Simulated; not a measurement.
# O8P2Yb2, PBE +U: a self-consistent calculation at fixed positions

Program: an electronic-structure code (development build), plane waves with its own PAW datasets. The cell is a known structure type with other elements put in, then strained and with its atoms displaced. It was generated, and needn't be a real material.

## Input

Lengths are in Å, energies in eV and positions fractional. Keys for the starting density, mixing and convergence are left out.

```yaml
crystal:
  lattice:
    - [-3.378558, 3.377378, 2.994985]
    - [3.348398, -3.436099, 3.026985]
    - [3.321143, 3.378684, -3.060776]
  atoms:
    - { symbol: O, position: [0.516592, 0.317621, 0.184059] }
    - { symbol: O, position: [0.073815, 0.398137, 0.329296] }
    - { symbol: O, position: [0.12969, 0.312044, 0.797728] }
    - { symbol: O, position: [0.074114, 0.744047, 0.680801] }
    - { symbol: O, position: [0.246767, 0.94917, 0.329667] }
    - { symbol: O, position: [0.67629, 0.477639, 0.83449] }
    - { symbol: O, position: [0.612164, 0.926064, 0.693038] }
    - { symbol: O, position: [0.668976, 0.84247, 0.168173] }
    - { symbol: P, position: [0.508325, 0.501014, 0.002956] }
    - { symbol: P, position: [0.269764, 0.764821, 0.524501] }
    - { symbol: Yb, position: [0.979898, 0.988117, 0.997891] }
    - { symbol: Yb, position: [0.740437, 0.249637, 0.492055] }
kpoints:
  mp_grid: { grid: [4, 4, 4], shift: [0.0, 0.0, 0.0] }
magnetization:
  spin_polarized: false
scf:
  occupations: { method: gaussian, width: 0.0164 }
hamiltonian:
  pseudopotentials: { kind: paw }
  xc: pbe
  hubbard:
    projectors: all-electron-ortho-atomic
    sites: [{ species: Yb, l: f, u_eff: 4.92 }]
basis:
  ecutwfc: 420
```

## Result

- Free energy: -33647.7827 eV per cell, -2803.9819 eV per atom (its zero depends on the PAW datasets)
- Energy extrapolated to zero smearing: -33647.7822 eV per cell
- Valence electrons: 106
- k-points at the start of the run: 36
- Spin: not polarised

Electrons near each atom are the smooth valence density's integral over a sphere (radii in Å: O 0.95, P 1.39, Yb 1.40). The spheres may overlap, only waves up to 11 Å⁻¹ are summed, and the values aren't ionic charges.

| Atom | Electrons |
|---|---|
| O 1 | 5.82 |
| O 2 | 5.82 |
| O 3 | 5.76 |
| O 4 | 5.88 |
| O 5 | 5.76 |
| O 6 | 5.94 |
| O 7 | 5.94 |
| O 8 | 5.95 |
| P 9 | 8.53 |
| P 10 | 8.22 |
| Yb 11 | 22.35 |
| Yb 12 | 22.41 |

Eigenvalues of the Hubbard occupation matrices (for one spin):

- Yb 11 4f: 0.65 1.00 1.00 1.00 1.00 1.00 1.00
- Yb 12 4f: 0.63 1.00 1.00 1.00 1.00 1.00 1.00

Long-wave Fourier components of the smooth valence density, as its integral over the cell times exp(-iG·r), in electrons:

| h k l | d, Å | Re | Im |
|---|---|---|---|
| 1 -1 0 | 4.787 | -0.58 | -0.84 |
| 0 0 1 | 4.705 | -0.10 | 0.31 |
| 0 1 -1 | 4.539 | 16.8 | 17.5 |
| 1 0 -1 | 4.492 | 14.0 | -12.0 |
| 1 0 0 | 4.451 | 14.1 | 18.8 |
| 0 1 0 | 4.446 | 15.8 | -15.2 |
| 1 -1 1 | 3.377 | 43.5 | 1.34 |
| 1 -1 -1 | 3.334 | 46.0 | 1.42 |
| 1 1 -1 | 3.010 | 1.19 | 2.30 |
| 1 -2 1 | 2.724 | 3.85 | 7.39 |
| 0 1 -2 | 2.703 | 4.38 | -5.61 |
| 2 -1 0 | 2.696 | 9.05 | -4.00 |
| 2 -1 -1 | 2.693 | 6.63 | 10.1 |
| 1 -2 0 | 2.692 | 10.8 | -8.13 |

This state isn't known to be the ground state.
